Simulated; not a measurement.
# Rb3F6V, a composed functional: a self-consistent calculation at fixed positions

Program: an electronic-structure code (development build), plane waves with its own PAW datasets. The cell is a known structure type with other elements put in, then strained and with its atoms displaced. It was generated, and needn't be a real material.

## Input

Lengths are in Å, energies in eV and positions fractional. Keys for the starting density, mixing and convergence are left out.

```yaml
crystal:
  lattice:
    - [-0.057362, 4.43727, 4.457948]
    - [4.530015, 0.031612, 4.368975]
    - [4.477305, 4.295587, 0.084322]
  atoms:
    - { symbol: Rb, position: [0.244738, 0.260792, 0.243505] }
    - { symbol: Rb, position: [0.735252, 0.752157, 0.760917] }
    - { symbol: Rb, position: [0.49441, 0.501441, 0.505976] }
    - { symbol: F, position: [0.780635, 0.216782, 0.218941] }
    - { symbol: F, position: [0.222219, 0.781977, 0.21005] }
    - { symbol: F, position: [0.231461, 0.769186, 0.790971] }
    - { symbol: F, position: [0.786705, 0.21536, 0.775224] }
    - { symbol: F, position: [0.223546, 0.203383, 0.784292] }
    - { symbol: F, position: [0.786665, 0.770275, 0.228085] }
    - { symbol: V, position: [0.983529, 0.013477, 0.008697] }
kpoints:
  mp_grid: { grid: [4, 4, 4], shift: [0.5, 0.0, 0.5] }
magnetization:
  spin_polarized: false
scf:
  occupations: { method: methfessel_paxton, width: 0.012 }
  lower_state_search: "off"
hamiltonian:
  pseudopotentials: { kind: paw }
  xc: { exchange: b88, correlation: pbe }
basis:
  ecutwfc: 420
```

## Result

- Free energy: -17627.4062 eV per cell, -1762.7406 eV per atom (its zero depends on the PAW datasets)
- Energy extrapolated to zero smearing: -17627.4059 eV per cell
- Valence electrons: 82
- k-points at the start of the run: 32
- Spin: not polarised

Electrons near each atom are the smooth valence density's integral over a sphere (radii in Å: Rb 1.40, F 0.96, V 1.40). The spheres may overlap, only waves up to 11 Å⁻¹ are summed, and the values aren't ionic charges.

| Atom | Electrons |
|---|---|
| Rb 1 | 7.46 |
| Rb 2 | 7.45 |
| Rb 3 | 7.63 |
| F 4 | 6.74 |
| F 5 | 6.74 |
| F 6 | 6.71 |
| F 7 | 6.75 |
| F 8 | 6.75 |
| F 9 | 6.74 |
| V 10 | 13.24 |

Long-wave Fourier components of the smooth valence density, as its integral over the cell times exp(-iG·r), in electrons:

| h k l | d, Å | Re | Im |
|---|---|---|---|
| 1 0 0 | 5.211 | 10.8 | 0.53 |
| 1 1 1 | 5.123 | 12.7 | -0.24 |
| 0 1 0 | 5.068 | 11.2 | -0.40 |
| 0 0 1 | 4.989 | 12.6 | -0.37 |
| 0 1 1 | 4.531 | 17.8 | 0.09 |
| 1 1 0 | 4.369 | 18.0 | -0.68 |
| 1 0 1 | 4.347 | 17.9 | -2.12 |
| 1 -1 0 | 3.176 | 11.9 | 2.69 |
| 1 0 -1 | 3.146 | 11.9 | 1.50 |
| 1 2 1 | 3.145 | 12.4 | -2.16 |
| 2 1 1 | 3.144 | 12.3 | 0.82 |
| 1 1 2 | 3.099 | 12.3 | -1.51 |
| 0 1 -1 | 3.022 | 11.6 | -0.38 |
| 1 -1 -1 | 2.743 | 2.65 | 1.62 |

This state isn't known to be the ground state.
